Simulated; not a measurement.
# Sc2Fe2O6, a composed functional: a self-consistent calculation at fixed positions

Program: an electronic-structure code (development build), plane waves with its own PAW datasets. The cell is a slab in vacuum. It was generated, and needn't be a real material.

## Input

Lengths are in Å, energies in eV and positions fractional. Keys for the starting density, mixing and convergence are left out.

```yaml
crystal:
  lattice:
    - [5.300425, 0.0, 0.0]
    - [2.56475, 4.572421, 0.0]
    - [0.0, 0.0, 16.832519]
  atoms:
    - { symbol: Sc, position: [0.067646, 0.061802, 0.11685] }
    - { symbol: Sc, position: [0.402436, 0.430556, 0.257466] }
    - { symbol: Fe, position: [0.741714, 0.738995, 0.215979], spin: 4.0 }
    - { symbol: Fe, position: [0.403033, 0.399885, 0.081242], spin: -4.0 }
    - { symbol: O, position: [0.08909, 0.357529, 0.028468] }
    - { symbol: O, position: [0.773728, 0.087653, 0.022383] }
    - { symbol: O, position: [0.361253, 0.758095, 0.025174] }
    - { symbol: O, position: [0.099517, 0.707991, 0.16533] }
    - { symbol: O, position: [0.717462, 0.430553, 0.168307] }
    - { symbol: O, position: [0.410247, 0.11027, 0.164794] }
kpoints:
  mp_grid: { grid: [4, 4, 1], shift: [0.5, 0.0, 0.0] }
magnetization:
  spin_polarized: true
scf:
  occupations: { method: fermi_dirac }
hamiltonian:
  pseudopotentials: { kind: paw }
  xc: { exchange: pbe, correlation: none }
basis:
  ecutwfc: 420
```

## Result

- Free energy: -16478.5483 eV per cell, -1647.8548 eV per atom (its zero depends on the PAW datasets)
- Energy extrapolated to zero smearing: -16478.4577 eV per cell
- Valence electrons: 90
- k-points at the start of the run: 8
- Spin: collinear
- Total spin moment of the cell: about 0.1 μB

Electrons near each atom are the smooth valence density's integral over a sphere (radii in Å: Sc 1.40, Fe 1.40, O 0.95). The spheres may overlap, only waves up to 11 Å⁻¹ are summed, and the values aren't ionic charges. The spin moments are the program's own, from other spheres that don't overlap.

| Atom | Electrons | Spin moment, μB |
|---|---|---|
| Sc 1 | 10.03 | -0.02 |
| Sc 2 | 9.42 | -0.25 |
| Fe 3 | 15.55 | 3.02 |
| Fe 4 | 15.50 | -3.08 |
| O 5 | 5.39 | -0.08 |
| O 6 | 5.33 | 0.61 |
| O 7 | 5.36 | 0.38 |
| O 8 | 5.72 | 0.04 |
| O 9 | 5.69 | 0.09 |
| O 10 | 5.66 | 0.03 |

Long-wave Fourier components of the smooth valence density, as the integral over the cell of the density times exp(-iG·r), in electrons:

| h k l | d, Å | Re | Im |
|---|---|---|---|
| 0 0 1 | 16.832 | 51.3 | -59.0 |
| 0 0 2 | 8.416 | -6.69 | -48.6 |
| 0 0 3 | 5.611 | -13.9 | -8.66 |
| 1 0 0 | 4.623 | -10.2 | -4.59 |
| 0 1 0 | 4.572 | -12.2 | -2.91 |
| 1 1 0 | 4.548 | 2.55 | 12.0 |
| 1 0 1 | 4.458 | -1.15 | 0.13 |
| 1 0 -1 | 4.458 | -4.16 | -16.4 |
| 0 1 1 | 4.412 | -0.07 | 2.26 |
| 0 1 -1 | 4.412 | -6.33 | -18.0 |
| 1 1 1 | 4.391 | 15.2 | 8.55 |
| 1 1 -1 | 4.391 | -1.33 | 2.23 |
| 0 0 4 | 4.208 | 7.20 | -0.26 |
| 1 0 2 | 4.052 | -0.92 | -10.6 |

This state isn't known to be the ground state.
